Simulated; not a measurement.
# CuCl2Nd2Au2Ge2, PBE: a self-consistent calculation at fixed positions

Program: an electronic-structure code (development build), plane waves with its own PAW datasets. The cell is a stack of two films. It was generated, and needn't be a real material.

## Input

Lengths are in Å, energies in eV and positions fractional. Keys for the starting density, mixing and convergence are left out.

```yaml
crystal:
  lattice:
    - [3.981093, 0.0008, -0.000919]
    - [-1.989792, 3.750603, -0.000851]
    - [-0.003636, -0.005498, 15.749322]
  atoms:
    - { symbol: Cu, position: [0.890743, 0.801514, 0.141217], spin: 1.0 }
    - { symbol: Cl, position: [0.348154, 0.578249, 0.084211] }
    - { symbol: Cl, position: [0.513958, 0.0581, 0.231012] }
    - { symbol: Nd, position: [0.294295, 0.092973, 0.396077], spin: 3.0 }
    - { symbol: Nd, position: [0.377774, 0.192613, 0.727739], spin: 3.0 }
    - { symbol: Au, position: [0.629336, 0.815776, 0.565081] }
    - { symbol: Au, position: [0.080169, 0.52617, 0.874343] }
    - { symbol: Ge, position: [0.698949, 0.890857, 0.903003] }
    - { symbol: Ge, position: [0.070843, 0.49878, 0.56991] }
kpoints:
  mp_grid: { grid: [5, 5, 2], shift: [0.0, 0.5, 0.0] }
magnetization:
  spin_polarized: true
scf:
  occupations: { method: fermi_dirac }
hamiltonian:
  pseudopotentials: { kind: paw }
  xc: pbe
basis:
  ecutwfc: 420
```

## Result

- Free energy: -58336.5800 eV per cell, -6481.8422 eV per atom (its zero depends on the PAW datasets)
- Energy extrapolated to zero smearing: -58336.3952 eV per cell
- Valence electrons: 127
- k-points at the start of the run: 26
- Spin: collinear
- Total spin moment of the cell: about 8.0 μB

Electrons near each atom are the smooth valence density's integral over a sphere (radii in Å: Cu 1.40, Cl 1.28, Nd 1.40, Au 1.40, Ge 1.40). The spheres may overlap, only waves up to 11 Å⁻¹ are summed, and the values aren't ionic charges. The spin moments are the program's own, from other spheres that don't overlap.

| Atom | Electrons | Spin moment, μB |
|---|---|---|
| Cu 1 | 18.36 | -0.02 |
| Cl 2 | 6.28 | 0.00 |
| Cl 3 | 6.21 | -0.01 |
| Nd 4 | 11.49 | 3.56 |
| Nd 5 | 11.48 | 3.52 |
| Au 6 | 18.35 | 0.00 |
| Au 7 | 18.04 | 0.01 |
| Ge 8 | 13.09 | 0.01 |
| Ge 9 | 13.87 | -0.01 |

Long-wave Fourier components of the smooth valence density, as its integral over the cell times exp(-iG·r), in electrons:

| h k l | d, Å | Re | Im |
|---|---|---|---|
| 0 0 1 | 15.749 | 0.83 | 14.8 |
| 0 0 2 | 7.875 | 9.58 | -9.57 |
| 0 0 3 | 5.250 | -32.3 | 22.2 |
| 0 0 4 | 3.937 | -38.5 | -4.66 |
| 0 1 0 | 3.751 | 4.53 | 24.7 |
| 0 1 -1 | 3.650 | -8.96 | 25.8 |
| 0 1 1 | 3.648 | 1.97 | -3.12 |
| 1 0 0 | 3.517 | 6.00 | 2.25 |
| 1 -1 0 | 3.516 | 1.92 | 11.1 |
| 1 0 -1 | 3.433 | 8.43 | 10.2 |
| 1 0 1 | 3.432 | 16.5 | 7.50 |
| 1 -1 -1 | 3.432 | 22.4 | 14.2 |
| 1 -1 1 | 3.432 | -14.0 | -12.5 |
| 0 1 -2 | 3.387 | -25.5 | 13.5 |

This state isn't known to be the ground state. An open f shell has many self-consistent states, and a run often ends in a higher one.
